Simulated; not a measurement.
# CeSi2Cr2C, r2SCAN: a self-consistent calculation at fixed positions

Program: an electronic-structure code (development build), plane waves with its own PAW datasets. The cell is strained, with displaced atoms. It was generated, and needn't be a real material.

## Input

Lengths are in Å, energies in eV and positions fractional. Keys for the starting density, mixing and convergence are left out.

```yaml
crystal:
  lattice:
    - [4.021454, 0.00189, -0.000763]
    - [0.00189, 4.023017, 0.000731]
    - [-0.001005, 0.000963, 5.294738]
  atoms:
    - { symbol: Ce, position: [0.988472, 0.029597, 0.979965] }
    - { symbol: Si, position: [0.490343, 0.494278, 0.229663] }
    - { symbol: Si, position: [0.5138, 0.479411, 0.765196] }
    - { symbol: Cr, position: [0.977468, 0.483279, 0.489605] }
    - { symbol: Cr, position: [0.518626, 0.99714, 0.509812] }
    - { symbol: C, position: [0.017973, 0.988768, 0.502356] }
kpoints:
  mp_grid: { grid: [5, 5, 4], shift: [0.0, 0.0, 0.5] }
magnetization:
  spin_polarized: false
scf:
  occupations: { method: fermi_dirac, width: 0.0147 }
  lower_state_search: standard
hamiltonian:
  pseudopotentials: { kind: paw }
  xc: r2scan
basis:
  ecutwfc: 500
```

## Result

- Free energy: -14886.9604 eV per cell, -2481.1601 eV per atom (its zero depends on the PAW datasets)
- Energy extrapolated to zero smearing: -14886.9586 eV per cell
- Valence electrons: 52
- k-points at the start of the run: 50
- Spin: not polarised

Electrons near each atom are the smooth valence density's integral over a sphere (radii in Å: Ce 1.40, Si 1.40, Cr 1.40, C 1.06). The spheres may overlap, only waves up to 11 Å⁻¹ are summed, and the values aren't ionic charges.

| Atom | Electrons |
|---|---|
| Ce 1 | 9.40 |
| Si 2 | 3.67 |
| Si 3 | 3.77 |
| Cr 4 | 14.05 |
| Cr 5 | 14.06 |
| C 6 | 3.91 |

Long-wave Fourier components of the smooth valence density, as its integral over the cell times exp(-iG·r), in electrons:

| h k l | d, Å | Re | Im |
|---|---|---|---|
| 0 0 1 | 5.295 | -18.5 | 1.12 |
| 0 1 0 | 4.023 | 5.72 | -2.40 |
| 1 0 0 | 4.021 | 5.71 | 3.11 |
| 0 1 1 | 3.204 | 2.25 | 1.65 |
| 1 0 -1 | 3.203 | 2.48 | -1.33 |
| 0 1 -1 | 3.203 | 1.91 | -2.23 |
| 1 0 1 | 3.202 | 2.02 | -2.48 |
| 1 1 0 | 2.845 | -9.72 | -1.77 |
| 1 -1 0 | 2.843 | -10.1 | 1.32 |
| 0 0 2 | 2.647 | 20.9 | 0.84 |
| 1 1 -1 | 2.506 | 17.4 | 0.51 |
| 1 1 1 | 2.506 | 17.2 | 1.39 |
| 1 -1 -1 | 2.505 | 17.5 | -0.10 |
| 1 -1 1 | 2.504 | 17.4 | 0.74 |

This state isn't known to be the ground state.
